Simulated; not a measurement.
# F12Sb2Mn, a composed functional: a self-consistent calculation at fixed positions

Program: an electronic-structure code (development build), plane waves with its own PAW datasets. The cell is strained, with displaced atoms. It was generated, and needn't be a real material.

## Input

Lengths are in Å, energies in eV and positions fractional. Keys for the starting density, mixing and convergence are left out.

```yaml
crystal:
  lattice:
    - [5.349177, -0.013716, -0.067534]
    - [2.6329, 4.771644, 0.099999]
    - [0.01542, 2.8449, 8.470273]
  atoms:
    - { symbol: F, position: [0.958355, 0.236227, 0.570252] }
    - { symbol: F, position: [0.043505, 0.754144, 0.43151] }
    - { symbol: F, position: [0.971741, 0.241319, 0.861402] }
    - { symbol: F, position: [0.028895, 0.764794, 0.136648] }
    - { symbol: Sb, position: [0.235967, 0.991243, 0.766743] }
    - { symbol: Sb, position: [0.769101, 0.008522, 0.241243] }
    - { symbol: F, position: [0.521395, 0.76816, 0.932623] }
    - { symbol: F, position: [0.477909, 0.221384, 0.071038] }
    - { symbol: Mn, position: [0.504583, 0.496172, 0.49555] }
    - { symbol: F, position: [0.476692, 0.774434, 0.629748] }
    - { symbol: F, position: [0.535669, 0.217773, 0.366898] }
    - { symbol: F, position: [0.040368, 0.769291, 0.787293] }
    - { symbol: F, position: [0.942479, 0.245716, 0.203792] }
    - { symbol: F, position: [0.416726, 0.224356, 0.69248] }
    - { symbol: F, position: [0.585342, 0.766843, 0.310386] }
kpoints:
  mp_grid: { grid: [4, 4, 2], shift: [0.0, 0.5, 0.0] }
magnetization:
  spin_polarized: false
scf:
  occupations: { method: cold, width: 0.0222 }
  lower_state_search: "off"
hamiltonian:
  pseudopotentials: { kind: paw }
  xc: { exchange: { b88: 0.38, rpbe: 0.62 }, correlation: pbe }
basis:
  ecutwfc: 420
```

## Result

- Free energy: -26618.7025 eV per cell, -1774.5802 eV per atom (its zero depends on the PAW datasets)
- Energy extrapolated to zero smearing: -26618.7016 eV per cell
- Valence electrons: 129
- k-points at the start of the run: 16
- Spin: not polarised

Electrons near each atom are the smooth valence density's integral over a sphere (radii in Å: F 0.96, Sb 1.40, Mn 1.40). The spheres may overlap, only waves up to 11 Å⁻¹ are summed, and the values aren't ionic charges.

| Atom | Electrons |
|---|---|
| F 1 | 6.76 |
| F 2 | 6.78 |
| F 3 | 6.75 |
| F 4 | 6.73 |
| Sb 5 | 14.47 |
| Sb 6 | 14.51 |
| F 7 | 6.80 |
| F 8 | 6.78 |
| Mn 9 | 14.11 |
| F 10 | 6.73 |
| F 11 | 6.78 |
| F 12 | 6.72 |
| F 13 | 6.73 |
| F 14 | 6.76 |
| F 15 | 6.75 |

Long-wave Fourier components of the smooth valence density, as the integral over the cell of the density times exp(-iG·r), in electrons:

| h k l | d, Å | Re | Im |
|---|---|---|---|
| 0 0 1 | 8.387 | -13.5 | -0.40 |
| 0 1 1 | 4.685 | 12.6 | 0.58 |
| 1 0 0 | 4.612 | -8.99 | 1.41 |
| 1 1 0 | 4.578 | 16.5 | -0.35 |
| 0 1 0 | 4.487 | 18.1 | -0.14 |
| 1 0 -1 | 4.396 | -15.5 | -1.46 |
| 1 1 1 | 4.340 | 16.7 | -1.65 |
| 0 0 2 | 4.194 | -15.9 | 0.91 |
| 0 1 2 | 3.783 | -40.8 | 0.09 |
| 1 0 1 | 3.760 | 39.7 | -0.45 |
| 1 1 -1 | 3.760 | -39.4 | 0.11 |
| 0 1 -1 | 3.488 | 13.5 | -0.88 |
| 1 0 -2 | 3.432 | -14.1 | 0.60 |
| 1 1 2 | 3.392 | 12.7 | -0.16 |

This state isn't known to be the ground state. Spin polarisation was switched off, and a magnetic state may lie much lower.
